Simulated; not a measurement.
# In2Br2O8, r2SCAN: a self-consistent calculation at fixed positions

Program: an electronic-structure code (development build), plane waves with its own PAW datasets. The cell is a known structure type with other elements put in, at an estimated volume. It was generated, and needn't be a real material.

## Input

Lengths are in Å, energies in eV and positions fractional. Keys for the starting density, mixing and convergence are left out.

```yaml
crystal:
  lattice:
    - [5.467563, 0.0, 0.0]
    - [0.0, 6.133896, 0.0]
    - [-0.101358, 0.0, 5.138659]
  atoms:
    - { symbol: In, position: [0.25, 0.3175, 0.5] }
    - { symbol: In, position: [0.75, 0.6825, 0.5] }
    - { symbol: Br, position: [0.25, 0.8221, 0.0] }
    - { symbol: Br, position: [0.75, 0.1779, 0.0] }
    - { symbol: O, position: [0.901, 0.382, 0.26] }
    - { symbol: O, position: [0.599, 0.382, 0.74] }
    - { symbol: O, position: [0.099, 0.618, 0.74] }
    - { symbol: O, position: [0.401, 0.618, 0.26] }
    - { symbol: O, position: [0.438, 0.102, 0.217] }
    - { symbol: O, position: [0.062, 0.102, 0.783] }
    - { symbol: O, position: [0.562, 0.898, 0.783] }
    - { symbol: O, position: [0.938, 0.898, 0.217] }
kpoints:
  mp_grid: { grid: [4, 3, 4], shift: [0.0, 0.5, 0.0] }
magnetization:
  spin_polarized: false
scf:
  occupations: { method: methfessel_paxton, width: 0.0521 }
  lower_state_search: "off"
hamiltonian:
  pseudopotentials: { kind: paw }
  xc: r2scan
basis:
  ecutwfc: 500
```

## Result

- Free energy: -21338.7742 eV per cell, -1778.2312 eV per atom (its zero depends on the PAW datasets)
- Energy extrapolated to zero smearing: -21338.7742 eV per cell
- Valence electrons: 88
- k-points at the start of the run: 20
- Spin: not polarised

Electrons near each atom are the smooth valence density's integral over a sphere (radii in Å: In 1.40, Br 1.40, O 0.95). The spheres may overlap, only waves up to 11 Å⁻¹ are summed, and the values aren't ionic charges.

| Atom | Electrons |
|---|---|
| In 1 | 11.18 |
| In 2 | 11.18 |
| Br 3 | 6.00 |
| Br 4 | 6.00 |
| O 5 | 5.54 |
| O 6 | 5.54 |
| O 7 | 5.54 |
| O 8 | 5.54 |
| O 9 | 5.51 |
| O 10 | 5.51 |
| O 11 | 5.51 |
| O 12 | 5.51 |

Long-wave Fourier components of the smooth valence density, as its integral over the cell times exp(-iG·r), in electrons:

| h k l | d, Å | Re | Im |
|---|---|---|---|
| 0 1 0 | 6.134 | -2.91 | 0.00 |
| 0 0 1 | 5.139 | -7.87 | 0.00 |
| 1 1 0 | 4.081 | -6.44 | 0.00 |
| 1 -1 0 | 4.081 | 6.44 | 0.00 |
| 0 1 1 | 3.939 | 14.8 | 0.00 |
| 0 1 -1 | 3.939 | 14.8 | 0.00 |
| 1 1 -1 | 3.219 | 18.0 | 0.00 |
| 1 -1 -1 | 3.219 | -18.0 | 0.00 |
| 1 1 1 | 3.173 | 17.4 | 0.00 |
| 1 -1 1 | 3.173 | -17.4 | 0.00 |
| 0 2 0 | 3.067 | -6.47 | 0.00 |
| 2 0 0 | 2.733 | -0.73 | 0.00 |
| 1 2 0 | 2.675 | -2.11 | 0.00 |
| 1 -2 0 | 2.675 | 2.11 | 0.00 |

This state isn't known to be the ground state.
